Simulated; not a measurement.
# HfWO3, PBE0: a self-consistent calculation at fixed positions

Program: an electronic-structure code (development build), plane waves with its own PAW datasets. The cell is a known structure type with other elements put in, at an estimated volume. It was generated, and needn't be a real material.

## Input

Lengths are in Å, energies in eV and positions fractional. Keys for the starting density, mixing and convergence are left out.

```yaml
crystal:
  lattice:
    - [3.88555464, 0.0, 0.0]
    - [0.0, 3.88555464, 0.0]
    - [0.0, 0.0, 3.88555464]
  atoms:
    - { symbol: Hf, position: [0.0, 0.0, 0.0] }
    - { symbol: W, position: [0.5, 0.5, 0.5], spin: 1.0 }
    - { symbol: O, position: [0.5, 0.5, 0.0] }
    - { symbol: O, position: [0.0, 0.5, 0.5] }
    - { symbol: O, position: [0.5, 0.0, 0.5] }
kpoints:
  mp_grid: { grid: [5, 5, 5], shift: [0, 0, 0] }
magnetization:
  spin_polarized: true
scf:
  occupations: { method: fermi_dirac }
hamiltonian:
  pseudopotentials: { kind: paw }
  xc: pbe0
basis:
  ecutwfc: 420
```

## Result

- Free energy: -27802.0796 eV per cell, -5560.4159 eV per atom (its zero depends on the PAW datasets)
- Energy extrapolated to zero smearing: -27802.0716 eV per cell
- Valence electrons: 58
- k-points at the start of the run: 10
- Spin: collinear
- Total spin moment of the cell: about 1.8 μB

Electrons near each atom are the smooth valence density's integral over a sphere (radii in Å: Hf 1.40, W 1.40, O 0.95). The spheres may overlap, only waves up to 11 Å⁻¹ are summed, and the values aren't ionic charges. The spin moments are the program's own, from other spheres that don't overlap.

| Atom | Electrons | Spin moment, μB |
|---|---|---|
| Hf 1 | 23.65 | 0.91 |
| W 2 | 13.61 | 0.07 |
| O 3 | 5.84 | 0.03 |
| O 4 | 5.84 | 0.03 |
| O 5 | 5.84 | 0.03 |

Long-wave Fourier components of the smooth valence density, as its integral over the cell times exp(-iG·r), in electrons:

| h k l | d, Å | Re | Im |
|---|---|---|---|
| 0 0 1 | 3.886 | 5.67 | 0.00 |
| 0 1 0 | 3.886 | 5.67 | 0.00 |
| 1 0 0 | 3.886 | 5.67 | 0.00 |
| 0 1 1 | 2.748 | 18.6 | 0.00 |
| 0 1 -1 | 2.748 | 18.6 | 0.00 |
| 1 0 1 | 2.748 | 18.6 | 0.00 |
| 1 0 -1 | 2.748 | 18.6 | 0.00 |
| 1 1 0 | 2.748 | 18.6 | 0.00 |
| 1 -1 0 | 2.748 | 18.6 | 0.00 |
| 1 1 1 | 2.243 | 19.3 | 0.00 |
| 1 1 -1 | 2.243 | 19.3 | 0.00 |
| 1 -1 1 | 2.243 | 19.3 | 0.00 |
| 1 -1 -1 | 2.243 | 19.3 | 0.00 |
| 0 0 2 | 1.943 | 24.3 | 0.00 |

This state isn't known to be the ground state.
